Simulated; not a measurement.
# Ag2Ho, a composed functional: a self-consistent calculation at fixed positions

Program: an electronic-structure code (development build), plane waves with its own PAW datasets. The cell is a slab in vacuum. It was generated, and needn't be a real material.

## Input

Lengths are in Å, energies in eV and positions fractional. Keys for the starting density, mixing and convergence are left out.

```yaml
crystal:
  lattice:
    - [3.657926, 0.0, 0.0]
    - [0.010468, -3.707096, 0.0]
    - [0.0, 0.0, 20.35729015]
  atoms:
    - { symbol: Ag, position: [0.739438, 0.291934, 0.58245916] }
    - { symbol: Ag, position: [0.704376, 0.235156, 0.41754084] }
    - { symbol: Ho, position: [0.374171, 0.748967, 0.51591317], spin: 4.0 }
kpoints:
  mp_grid: { grid: [5, 5, 1], shift: [0.5, 0.5, 0.0] }
magnetization:
  spin_polarized: true
scf:
  occupations: { method: gaussian, width: 0.0173 }
hamiltonian:
  pseudopotentials: { kind: paw }
  xc: { exchange: slater, correlation: vwn5 }
efield:
  axis: 3
  dipole_correction: true
  amplitude: -0.113
basis:
  ecutwfc: 420
```

## Result

- Free energy: -26015.3202 eV per cell, -8671.7734 eV per atom (its zero depends on the PAW datasets)
- Energy extrapolated to zero smearing: -26015.3186 eV per cell
- Valence electrons: 59
- k-points at the start of the run: 13
- Spin: collinear
- Total spin moment of the cell: about 3.4 μB

Electrons near each atom are the smooth valence density's integral over a sphere (radii in Å: Ag 1.40, Ho 1.40). The spheres may overlap, only waves up to 11 Å⁻¹ are summed, and the values aren't ionic charges. The spin moments are the program's own, from other spheres that don't overlap.

| Atom | Electrons | Spin moment, μB |
|---|---|---|
| Ag 1 | 18.13 | 0.00 |
| Ag 2 | 17.94 | -0.01 |
| Ho 3 | 18.98 | 3.44 |

Long-wave Fourier components of the smooth valence density, as its integral over the cell times exp(-iG·r), in electrons:

| h k l | d, Å | Re | Im |
|---|---|---|---|
| 0 0 1 | 20.357 | -53.3 | 2.08 |
| 0 0 2 | 10.179 | 38.2 | -3.97 |
| 0 0 3 | 6.786 | -18.6 | 5.53 |
| 0 0 4 | 5.089 | 0.49 | -6.76 |
| 0 0 5 | 4.072 | 11.5 | 7.66 |
| 0 1 0 | 3.707 | -2.52 | -12.9 |
| 1 0 0 | 3.658 | -15.7 | 17.1 |
| 0 1 1 | 3.647 | 0.46 | 6.74 |
| 0 1 -1 | 3.647 | 3.90 | 11.8 |
| 1 0 1 | 3.600 | 15.7 | -13.0 |
| 1 0 -1 | 3.600 | 14.1 | -13.9 |
| 0 1 2 | 3.483 | 2.01 | 4.76 |
| 0 1 -2 | 3.483 | -4.59 | -3.76 |
| 1 0 2 | 3.442 | -14.3 | 3.12 |

This state isn't known to be the ground state. An open f shell has many self-consistent states, and a run often ends in a higher one.
